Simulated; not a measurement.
# Cr2Na2S4, a composed functional: a self-consistent calculation at fixed positions

Program: an electronic-structure code (development build), plane waves with its own PAW datasets. The cell is strained, with displaced atoms. It was generated, and needn't be a real material. It carries a charge of +2 e.

## Input

Lengths are in Å, energies in eV and positions fractional. Keys for the starting density, mixing and convergence are left out.

```yaml
crystal:
  lattice:
    - [-0.869123, -0.259288, 6.087929]
    - [0.929414, -3.413359, 0.019018]
    - [5.994608, 1.541204, 3.081292]
  atoms:
    - { symbol: Cr, position: [0.99436, 0.996853, 0.004695] }
    - { symbol: Cr, position: [0.496615, 0.499403, 0.991278] }
    - { symbol: Na, position: [0.9935, 0.499863, 0.501358] }
    - { symbol: Na, position: [0.506701, 0.987364, 0.494006] }
    - { symbol: S, position: [0.239597, 0.497587, 0.792599] }
    - { symbol: S, position: [0.733694, 0.005138, 0.799939] }
    - { symbol: S, position: [0.253886, 0.999361, 0.212227] }
    - { symbol: S, position: [0.772636, 0.500371, 0.206316] }
kpoints:
  mp_grid: { grid: [3, 5, 3], shift: [0.0, 0.0, 0.0] }
magnetization:
  spin_polarized: false
scf:
  occupations: { method: fermi_dirac }
  lower_state_search: "off"
hamiltonian:
  pseudopotentials: { kind: paw }
  xc: { exchange: pbe, correlation: lyp }
total_charge: 2
basis:
  ecutwfc: 420
```

## Result

- Free energy: -13365.3363 eV per cell, -1670.6670 eV per atom (its zero depends on the PAW datasets)
- Energy extrapolated to zero smearing: -13365.1624 eV per cell
- Valence electrons: 68
- k-points at the start of the run: 23
- Spin: not polarised

Electrons near each atom are the smooth valence density's integral over a sphere (radii in Å: Cr 1.40, Na 1.40, S 1.32). The spheres may overlap, only waves up to 11 Å⁻¹ are summed, and the values aren't ionic charges.

| Atom | Electrons |
|---|---|
| Cr 1 | 13.12 |
| Cr 2 | 13.07 |
| Na 3 | 8.27 |
| Na 4 | 8.25 |
| S 5 | 5.19 |
| S 6 | 5.23 |
| S 7 | 5.17 |
| S 8 | 5.21 |

Long-wave Fourier components of the smooth valence density, as the integral over the cell of the density times exp(-iG·r), in electrons:

| h k l | d, Å | Re | Im |
|---|---|---|---|
| 0 0 1 | 6.575 | 14.1 | -0.03 |
| 1 0 0 | 5.854 | 0.39 | 0.77 |
| 1 0 1 | 5.251 | 0.11 | -1.45 |
| 1 0 -1 | 3.825 | 0.05 | 0.93 |
| 0 1 0 | 3.537 | -0.02 | 0.58 |
| 1 0 2 | 3.341 | -0.18 | -1.60 |
| 0 0 2 | 3.288 | 23.0 | 1.26 |
| 0 1 1 | 3.132 | 0.24 | -1.60 |
| 0 1 -1 | 3.098 | -0.11 | 0.76 |
| 2 0 1 | 3.046 | 4.16 | 1.13 |
| 1 1 0 | 3.033 | 4.46 | 0.25 |
| 1 -1 0 | 3.022 | 4.40 | 0.86 |
| 1 1 1 | 2.954 | 21.6 | 1.93 |
| 2 0 0 | 2.927 | 21.5 | 1.03 |

This state isn't known to be the ground state. Spin polarisation was switched off, and a magnetic state may lie much lower.
